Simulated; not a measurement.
# Ag4Sb4Ba4, PBE: a self-consistent calculation at fixed positions

Program: an electronic-structure code (development build), plane waves with its own PAW datasets. The cell is disordered. It was generated, and needn't be a real material.

## Input

Lengths are in Å, energies in eV and positions fractional. Keys for the starting density, mixing and convergence are left out.

```yaml
crystal:
  lattice:
    - [8.658371, -0.987845, -0.933396]
    - [1.299111, 6.219786, -1.617231]
    - [-1.926947, -0.153607, 7.631217]
  atoms:
    - { symbol: Ag, position: [0.047055, 0.806599, 0.588545] }
    - { symbol: Ag, position: [0.764351, 0.571805, 0.553353] }
    - { symbol: Ag, position: [0.579631, 0.28513, 0.069838] }
    - { symbol: Ag, position: [0.495261, 0.512381, 0.781697] }
    - { symbol: Sb, position: [0.286591, 0.696222, 0.012614] }
    - { symbol: Sb, position: [0.25603, 0.099817, 0.927313] }
    - { symbol: Sb, position: [0.138697, 0.378408, 0.660066] }
    - { symbol: Sb, position: [0.574872, 0.913443, 0.749447] }
    - { symbol: Ba, position: [0.882284, 0.32112, 0.896366] }
    - { symbol: Ba, position: [0.976749, 0.90867, 0.171203] }
    - { symbol: Ba, position: [0.263138, 0.469417, 0.331202] }
    - { symbol: Ba, position: [0.638133, 0.018749, 0.391172] }
kpoints:
  mp_grid: { grid: [3, 3, 3], shift: [0.5, 0.0, 0.0] }
magnetization:
  spin_polarized: false
scf:
  occupations: { method: cold, width: 0.0211 }
  lower_state_search: "off"
hamiltonian:
  pseudopotentials: { kind: paw }
  xc: pbe
basis:
  ecutwfc: 420
```

## Result

- Free energy: -80099.7376 eV per cell, -6674.9781 eV per atom (its zero depends on the PAW datasets)
- Energy extrapolated to zero smearing: -80099.7377 eV per cell
- Valence electrons: 176
- k-points at the start of the run: 14
- Spin: not polarised

Electrons near each atom are the smooth valence density's integral over a sphere (radii in Å: Ag 1.40, Sb 1.40, Ba 1.40). The spheres may overlap, only waves up to 11 Å⁻¹ are summed, and the values aren't ionic charges.

| Atom | Electrons |
|---|---|
| Ag 1 | 18.00 |
| Ag 2 | 17.92 |
| Ag 3 | 17.97 |
| Ag 4 | 17.98 |
| Sb 5 | 13.14 |
| Sb 6 | 13.12 |
| Sb 7 | 13.08 |
| Sb 8 | 13.03 |
| Ba 9 | 7.41 |
| Ba 10 | 7.37 |
| Ba 11 | 7.41 |
| Ba 12 | 7.36 |

Long-wave Fourier components of the smooth valence density, as the integral over the cell of the density times exp(-iG·r), in electrons:

| h k l | d, Å | Re | Im |
|---|---|---|---|
| 1 0 0 | 8.233 | -13.6 | -5.96 |
| 0 0 1 | 7.087 | 6.07 | 40.5 |
| 1 0 -1 | 6.521 | -31.7 | -14.7 |
| 0 1 0 | 6.241 | -19.3 | 5.56 |
| 0 1 -1 | 5.533 | 19.3 | -13.0 |
| 1 1 -1 | 5.284 | 6.87 | 8.02 |
| 1 1 0 | 5.001 | 11.3 | 12.3 |
| 1 -1 0 | 4.947 | 6.18 | -16.2 |
| 1 0 1 | 4.672 | -24.2 | -23.2 |
| 2 0 -1 | 4.202 | -10.1 | -1.67 |
| 0 1 1 | 4.134 | 1.42 | -36.4 |
| 1 -1 1 | 4.117 | -15.9 | 11.4 |
| 2 0 0 | 4.116 | 4.06 | -29.3 |
| 1 -1 -1 | 3.998 | -4.24 | -10.5 |

This state isn't known to be the ground state.
